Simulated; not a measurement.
# Pb4As4Ca2, PBE: a self-consistent calculation at fixed positions

Program: an electronic-structure code (development build), plane waves with its own PAW datasets. The cell is a known structure type with other elements put in, then strained and with its atoms displaced. It was generated, and needn't be a real material.

## Input

Lengths are in Å, energies in eV and positions fractional. Keys for the starting density, mixing and convergence are left out.

```yaml
crystal:
  lattice:
    - [4.543993, -0.167299, 0.060138]
    - [-2.416881, 3.914032, 0.017496]
    - [0.256981, 0.234699, 18.481513]
  atoms:
    - { symbol: Pb, position: [0.359239, 0.680921, 0.172109] }
    - { symbol: Pb, position: [0.668718, 0.352291, 0.672024] }
    - { symbol: Pb, position: [0.330621, 0.624355, 0.322515] }
    - { symbol: Pb, position: [0.670727, 0.359019, 0.827577] }
    - { symbol: As, position: [0.33494, 0.659331, 0.601746] }
    - { symbol: As, position: [0.679284, 0.34534, 0.108628] }
    - { symbol: As, position: [0.328328, 0.647831, 0.892991] }
    - { symbol: As, position: [0.685025, 0.333919, 0.399378] }
    - { symbol: Ca, position: [0.958176, 0.992463, 0.991758] }
    - { symbol: Ca, position: [0.003349, 0.00237, 0.501934] }
kpoints:
  mp_grid: { grid: [5, 5, 1], shift: [0.0, 0.5, 0.5] }
magnetization:
  spin_polarized: false
scf:
  occupations: { method: fermi_dirac }
  lower_state_search: "off"
hamiltonian:
  pseudopotentials: { kind: paw }
  xc: pbe
basis:
  ecutwfc: 420
```

## Result

- Free energy: -70686.7277 eV per cell, -7068.6728 eV per atom (its zero depends on the PAW datasets)
- Energy extrapolated to zero smearing: -70686.6700 eV per cell
- Valence electrons: 136
- k-points at the start of the run: 13
- Spin: not polarised

Electrons near each atom are the smooth valence density's integral over a sphere (radii in Å: Pb 1.40, As 1.40, Ca 1.40). The spheres may overlap, only waves up to 11 Å⁻¹ are summed, and the values aren't ionic charges.

| Atom | Electrons |
|---|---|
| Pb 1 | 12.07 |
| Pb 2 | 12.02 |
| Pb 3 | 12.02 |
| Pb 4 | 12.04 |
| As 5 | 13.99 |
| As 6 | 13.97 |
| As 7 | 14.03 |
| As 8 | 13.94 |
| Ca 9 | 8.33 |
| Ca 10 | 8.35 |

Long-wave Fourier components of the smooth valence density, as its integral over the cell times exp(-iG·r), in electrons:

| h k l | d, Å | Re | Im |
|---|---|---|---|
| 0 0 1 | 18.472 | -0.39 | 0.39 |
| 0 0 2 | 9.236 | 3.32 | 0.06 |
| 0 0 3 | 6.157 | -3.40 | 2.79 |
| 0 0 4 | 4.618 | -43.1 | 1.47 |
| 1 -1 0 | 4.034 | -24.3 | 3.24 |
| 1 -1 1 | 3.950 | 6.52 | 2.54 |
| 1 -1 -1 | 3.932 | -5.39 | -0.28 |
| 0 1 0 | 3.821 | -34.2 | 0.02 |
| 1 0 0 | 3.776 | -27.1 | 3.41 |
| 0 1 1 | 3.762 | 2.47 | 0.89 |
| 1 0 1 | 3.727 | -3.12 | 2.21 |
| 0 1 -1 | 3.723 | -2.25 | 2.44 |
| 1 -1 2 | 3.712 | 13.3 | 2.69 |
| 0 0 5 | 3.694 | -0.51 | 1.23 |

This state isn't known to be the ground state.
